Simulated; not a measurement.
# FeSnAg2S4, PBE +U with spin-orbit coupling: a self-consistent calculation at fixed positions

Program: an electronic-structure code (development build), plane waves with its own PAW datasets. The cell matches entry 1008963 of the Crystallography Open Database, at 1.004 times its volume per atom.

## Input

Lengths are in Å, energies in eV and positions fractional. Keys for the starting density, mixing and convergence are left out.

```yaml
crystal:
  lattice:
    - [0.0, 5.747417, 0.0]
    - [5.747417, 0.0, 0.0]
    - [2.873708, 2.873708, -5.487081]
  atoms:
    - { symbol: Fe, position: [0.0, 0.0, 0.0], spin: 4, spin_axis: [0.0, 1.0, 0.0] }
    - { symbol: Sn, position: [0.5, 0.5, 0.0] }
    - { symbol: Ag, position: [0.25, 0.75, 0.5] }
    - { symbol: Ag, position: [0.75, 0.25, 0.5] }
    - { symbol: S, position: [0.377, 0.377, 0.736] }
    - { symbol: S, position: [0.623, 0.113, 0.264] }
    - { symbol: S, position: [0.887, 0.887, 0.736] }
    - { symbol: S, position: [0.113, 0.623, 0.264] }
kpoints:
  mp_grid: { grid: [4, 4, 4], shift: [0.0, 0.0, 0.5] }
magnetization:
  noncollinear: true
  spin_orbit: true
scf:
  occupations: { method: fermi_dirac }
hamiltonian:
  pseudopotentials: { kind: paw_fr }
  xc: pbe
  hubbard:
    sites: [{ species: Fe, l: d, u_eff: 4.6 }]
    projectors: all-electron-ortho-atomic
basis:
  ecutwfc: 420
```

## Result

- Free energy: -29301.1972 eV per cell, -3662.6496 eV per atom (its zero depends on the PAW datasets)
- Energy extrapolated to zero smearing: -29301.1909 eV per cell
- Valence electrons: 92
- k-points at the start of the run: 26
- Spin: spinor wavefunctions
- Total spin moment of the cell: about (0.0, 4.0, 0.0) μB

Electrons near each atom are the smooth valence density's integral over a sphere (radii in Å: Fe 1.40, Sn 1.40, Ag 1.40, S 1.32). The spheres may overlap, only waves up to 11 Å⁻¹ are summed, and the values aren't ionic charges. The spin moments are the program's own, under a smooth weight round each atom that overlaps its neighbours', so an atom can show some of a neighbour's spin and they needn't add up to the total.

| Atom | Electrons | Spin moment (x, y, z), μB |
|---|---|---|
| Fe 1 | 15.05 | 0.00, 3.40, 0.00 |
| Sn 2 | 12.18 | 0.00, 0.01, 0.00 |
| Ag 3 | 18.29 | 0.00, 0.02, 0.00 |
| Ag 4 | 18.29 | 0.00, 0.02, 0.00 |
| S 5 | 5.42 | 0.00, 0.04, 0.00 |
| S 6 | 5.42 | 0.00, 0.04, 0.00 |
| S 7 | 5.42 | 0.00, 0.04, 0.00 |
| S 8 | 5.42 | 0.00, 0.04, 0.00 |

Eigenvalues of the Hubbard occupation matrices (spin and orbital together):

- Fe 1 3d: 0.05 0.08 0.08 0.14 0.97 0.99 0.99 0.99 1.00 1.00

Long-wave Fourier components of the smooth valence density, as its integral over the cell times exp(-iG·r), in electrons:

| h k l | d, Å | Re | Im |
|---|---|---|---|
| 0 0 1 | 5.487 | -9.31 | 0.00 |
| 0 1 0 | 5.091 | 3.14 | 0.00 |
| 0 1 1 | 5.091 | 3.14 | 0.00 |
| 1 0 0 | 5.091 | 3.14 | 0.00 |
| 1 0 1 | 5.091 | 3.14 | 0.00 |
| 1 1 1 | 4.064 | -7.21 | 0.00 |
| 1 -1 0 | 4.064 | -7.21 | 0.00 |
| 1 1 2 | 3.266 | 47.2 | -12.0 |
| 1 -1 1 | 3.266 | 47.2 | 12.0 |
| 1 1 0 | 3.266 | 47.2 | 12.0 |
| 1 -1 -1 | 3.266 | 47.2 | -12.0 |
| 0 1 2 | 3.086 | 2.92 | 0.00 |
| 1 0 2 | 3.086 | 2.93 | 0.00 |
| 0 1 -1 | 3.086 | 2.92 | 0.00 |

This state isn't known to be the ground state.
